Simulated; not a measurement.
# TaHO3, PBE: a self-consistent calculation at fixed positions

Program: an electronic-structure code (development build), plane waves with its own PAW datasets. The system is an isolated atom, molecule or cluster in a periodic box.

## Input

Lengths are in Å, energies in eV and positions fractional. Keys for the starting density, mixing and convergence are left out.

```yaml
crystal:
  lattice:
    - [11.97007, 0.0, 0.0]
    - [0.0, 12.122431, 0.0]
    - [0.0, 0.0, 12.200809]
  atoms:
    - { symbol: Ta, position: [0.459324628, 0.52022319, 0.481538202] }
    - { symbol: H, position: [0.414831402, 0.632605975, 0.365033882] }
    - { symbol: O, position: [0.627929594, 0.501267258, 0.464209427] }
    - { symbol: O, position: [0.372070406, 0.367394025, 0.447487047] }
    - { symbol: O, position: [0.417654013, 0.569095842, 0.634966118] }
kpoints:
  mp_grid: { grid: [1, 1, 1], shift: [0.0, 0.0, 0.0] }
magnetization:
  spin_polarized: false
scf:
  occupations: { method: gaussian, width: 0.0381 }
  lower_state_search: "off"
hamiltonian:
  pseudopotentials: { kind: paw }
  xc: pbe
basis:
  ecutwfc: 420
```

## Result

- Free energy: -11642.4792 eV per cell, -2328.4958 eV per atom (its zero depends on the PAW datasets)
- Energy extrapolated to zero smearing: -11642.4587 eV per cell
- Valence electrons: 32
- k-points at the start of the run: 1
- Spin: not polarised

Electrons near each atom are the smooth valence density's integral over a sphere (radii in Å: Ta 1.40, H 0.66, O 0.95). The spheres may overlap, only waves up to 11 Å⁻¹ are summed, and the values aren't ionic charges.

| Atom | Electrons |
|---|---|
| Ta 1 | 10.94 |
| H 2 | 0.57 |
| O 3 | 5.35 |
| O 4 | 5.28 |
| O 5 | 5.36 |

Long-wave Fourier components of the smooth valence density, as its integral over the cell times exp(-iG·r), in electrons:

| h k l | d, Å | Re | Im |
|---|---|---|---|
| 0 0 1 | 12.201 | -28.0 | -0.89 |
| 0 1 0 | 12.122 | -28.0 | 0.36 |
| 1 0 0 | 11.970 | -25.9 | -6.47 |
| 0 1 1 | 8.599 | 22.0 | 0.92 |
| 0 1 -1 | 8.599 | 27.1 | 0.22 |
| 1 0 1 | 8.544 | 23.7 | 5.19 |
| 1 0 -1 | 8.544 | 21.5 | 4.67 |
| 1 1 0 | 8.518 | 21.6 | 3.19 |
| 1 -1 0 | 8.518 | 24.0 | 5.54 |
| 1 1 1 | 6.984 | -18.0 | -1.12 |
| 1 1 -1 | 6.984 | -18.9 | -4.50 |
| 1 -1 1 | 6.984 | -24.9 | -5.02 |
| 1 -1 -1 | 6.984 | -18.2 | -1.91 |
| 0 0 2 | 6.100 | 18.7 | 3.63 |

This state isn't known to be the ground state.
